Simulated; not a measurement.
# Mo5CdNaSe8, a composed functional: a self-consistent calculation at fixed positions

Program: an electronic-structure code (development build), plane waves with its own PAW datasets. The cell is a crystal's, with a point defect. It was generated, and needn't be a real material.

## Input

Lengths are in Å, energies in eV and positions fractional. Keys for the starting density, mixing and convergence are left out.

```yaml
crystal:
  lattice:
    - [4.905331, 2.850938, 3.98544]
    - [-4.830384, 2.738949, 3.972829]
    - [-0.059512, -5.626015, 4.004697]
  atoms:
    - { symbol: Mo, position: [0.448057, 0.560429, 0.244305] }
    - { symbol: Mo, position: [0.217881, 0.448366, 0.569978] }
    - { symbol: Mo, position: [0.550191, 0.236065, 0.397985] }
    - { symbol: Cd, position: [0.617032, 0.454776, 0.790148] }
    - { symbol: Mo, position: [0.730573, 0.581981, 0.462021] }
    - { symbol: Mo, position: [0.42984, 0.763623, 0.588174] }
    - { symbol: Na, position: [0.996042, 0.973799, 0.010953] }
    - { symbol: Se, position: [0.767133, 0.38728, 0.1009] }
    - { symbol: Se, position: [0.129205, 0.768814, 0.333241] }
    - { symbol: Se, position: [0.355811, 0.089908, 0.779561] }
    - { symbol: Se, position: [0.26347, 0.622866, 0.894185] }
    - { symbol: Se, position: [0.903902, 0.27584, 0.617355] }
    - { symbol: Se, position: [0.654784, 0.879249, 0.258118] }
    - { symbol: Se, position: [0.241172, 0.219323, 0.300875] }
    - { symbol: Se, position: [0.812216, 0.758732, 0.750855] }
kpoints:
  mp_grid: { grid: [3, 3, 3], shift: [0.5, 0.0, 0.0] }
magnetization:
  spin_polarized: false
scf:
  occupations: { method: fermi_dirac, width: 0.0114 }
  lower_state_search: "off"
hamiltonian:
  pseudopotentials: { kind: paw }
  xc: { exchange: { rpw86: 0.22, rpbe: 0.78 }, correlation: pbesol }
basis:
  ecutwfc: 420
```

## Result

- Free energy: -78566.8494 eV per cell, -5237.7900 eV per atom (its zero depends on the PAW datasets)
- Energy extrapolated to zero smearing: -78566.8468 eV per cell
- Valence electrons: 227
- k-points at the start of the run: 14
- Spin: not polarised

Electrons near each atom are the smooth valence density's integral over a sphere (radii in Å: Mo 1.40, Cd 1.40, Na 1.40, Se 1.40). The spheres may overlap, only waves up to 11 Å⁻¹ are summed, and the values aren't ionic charges.

| Atom | Electrons |
|---|---|
| Mo 1 | 12.87 |
| Mo 2 | 12.70 |
| Mo 3 | 12.79 |
| Cd 4 | 19.13 |
| Mo 5 | 13.05 |
| Mo 6 | 12.71 |
| Na 7 | 8.31 |
| Se 8 | 15.11 |
| Se 9 | 15.00 |
| Se 10 | 14.91 |
| Se 11 | 15.11 |
| Se 12 | 15.15 |
| Se 13 | 15.15 |
| Se 14 | 15.35 |
| Se 15 | 15.18 |

Long-wave Fourier components of the smooth valence density, as its integral over the cell times exp(-iG·r), in electrons:

| h k l | d, Å | Re | Im |
|---|---|---|---|
| 1 0 0 | 6.933 | -27.3 | 4.40 |
| 0 0 1 | 6.905 | -27.6 | 4.37 |
| 0 1 0 | 6.827 | -36.6 | 6.26 |
| 1 0 -1 | 4.912 | 10.2 | 2.82 |
| 0 1 1 | 4.896 | 5.12 | -7.71 |
| 1 0 1 | 4.874 | 2.25 | 6.22 |
| 1 -1 0 | 4.867 | 13.5 | -12.8 |
| 1 1 0 | 4.862 | 13.4 | -12.4 |
| 0 1 -1 | 4.815 | 6.83 | 14.7 |
| 1 -1 -1 | 4.011 | -2.77 | -6.19 |
| 1 1 1 | 3.988 | 32.9 | 3.87 |
| 1 1 -1 | 3.963 | 8.15 | 3.97 |
| 1 -1 1 | 3.946 | 7.39 | -11.6 |
| 2 0 0 | 3.467 | -35.4 | -1.59 |

This state isn't known to be the ground state.
